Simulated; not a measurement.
# Eu8Ir2, PBE: a self-consistent calculation at fixed positions

Program: an electronic-structure code (development build), plane waves with its own PAW datasets. The cell is strained, with displaced atoms. It was generated, and needn't be a real material.

## Input

Lengths are in Å, energies in eV and positions fractional. Keys for the starting density, mixing and convergence are left out.

```yaml
crystal:
  lattice:
    - [-4.660456, 4.674645, 4.28299]
    - [4.66171, -4.666067, 4.275022]
    - [4.660806, 4.666417, -4.273658]
  atoms:
    - { symbol: Eu, position: [0.25849, 0.943668, 0.330646] }
    - { symbol: Eu, position: [0.705927, 0.900992, 0.210707] }
    - { symbol: Eu, position: [0.644266, 0.92513, 0.679743] }
    - { symbol: Eu, position: [0.715783, 0.508074, 0.829179] }
    - { symbol: Eu, position: [0.552163, 0.33404, 0.220937] }
    - { symbol: Eu, position: [0.08111, 0.768622, 0.711135] }
    - { symbol: Eu, position: [0.119117, 0.336432, 0.829338] }
    - { symbol: Eu, position: [0.067963, 0.346668, 0.298054] }
    - { symbol: Ir, position: [0.002962, 0.983957, 0.000623] }
    - { symbol: Ir, position: [0.747492, 0.249729, 0.508527] }
kpoints:
  mp_grid: { grid: [3, 3, 3], shift: [0.5, 0.0, 0.0] }
magnetization:
  spin_polarized: false
scf:
  occupations: { method: fermi_dirac }
  lower_state_search: "off"
hamiltonian:
  pseudopotentials: { kind: paw }
  xc: pbe
basis:
  ecutwfc: 420
```

## Result

- Free energy: -93951.7076 eV per cell, -9395.1708 eV per atom (its zero depends on the PAW datasets)
- Energy extrapolated to zero smearing: -93948.2333 eV per cell
- Valence electrons: 170
- k-points at the start of the run: 14
- Spin: not polarised

Electrons near each atom are the smooth valence density's integral over a sphere (radii in Å: Eu 1.40, Ir 1.40). The spheres may overlap, only waves up to 11 Å⁻¹ are summed, and the values aren't ionic charges.

| Atom | Electrons |
|---|---|
| Eu 1 | 14.71 |
| Eu 2 | 14.76 |
| Eu 3 | 14.73 |
| Eu 4 | 14.75 |
| Eu 5 | 14.74 |
| Eu 6 | 14.75 |
| Eu 7 | 14.72 |
| Eu 8 | 14.75 |
| Ir 9 | 15.92 |
| Ir 10 | 15.96 |

Long-wave Fourier components of the smooth valence density, as its integral over the cell times exp(-iG·r), in electrons:

| h k l | d, Å | Re | Im |
|---|---|---|---|
| 0 0 1 | 6.599 | -1.02 | -1.47 |
| 1 -1 0 | 6.598 | -2.28 | -0.58 |
| 1 0 0 | 6.316 | 20.9 | 21.7 |
| 0 1 0 | 6.305 | 17.5 | -15.3 |
| 0 1 -1 | 6.304 | 15.9 | 19.9 |
| 1 0 -1 | 6.303 | 21.1 | -19.6 |
| 1 -1 1 | 4.670 | 38.1 | -3.81 |
| 1 -1 -1 | 4.661 | 35.9 | 1.38 |
| 1 1 -1 | 4.279 | 0.67 | 3.69 |
| 1 0 1 | 3.756 | 3.61 | 9.87 |
| 2 -1 0 | 3.755 | -2.04 | 10.7 |
| 0 1 1 | 3.751 | -18.6 | -6.60 |
| 1 -2 1 | 3.750 | -3.56 | -6.68 |
| 0 1 -2 | 3.750 | -6.64 | 9.92 |

This state isn't known to be the ground state.
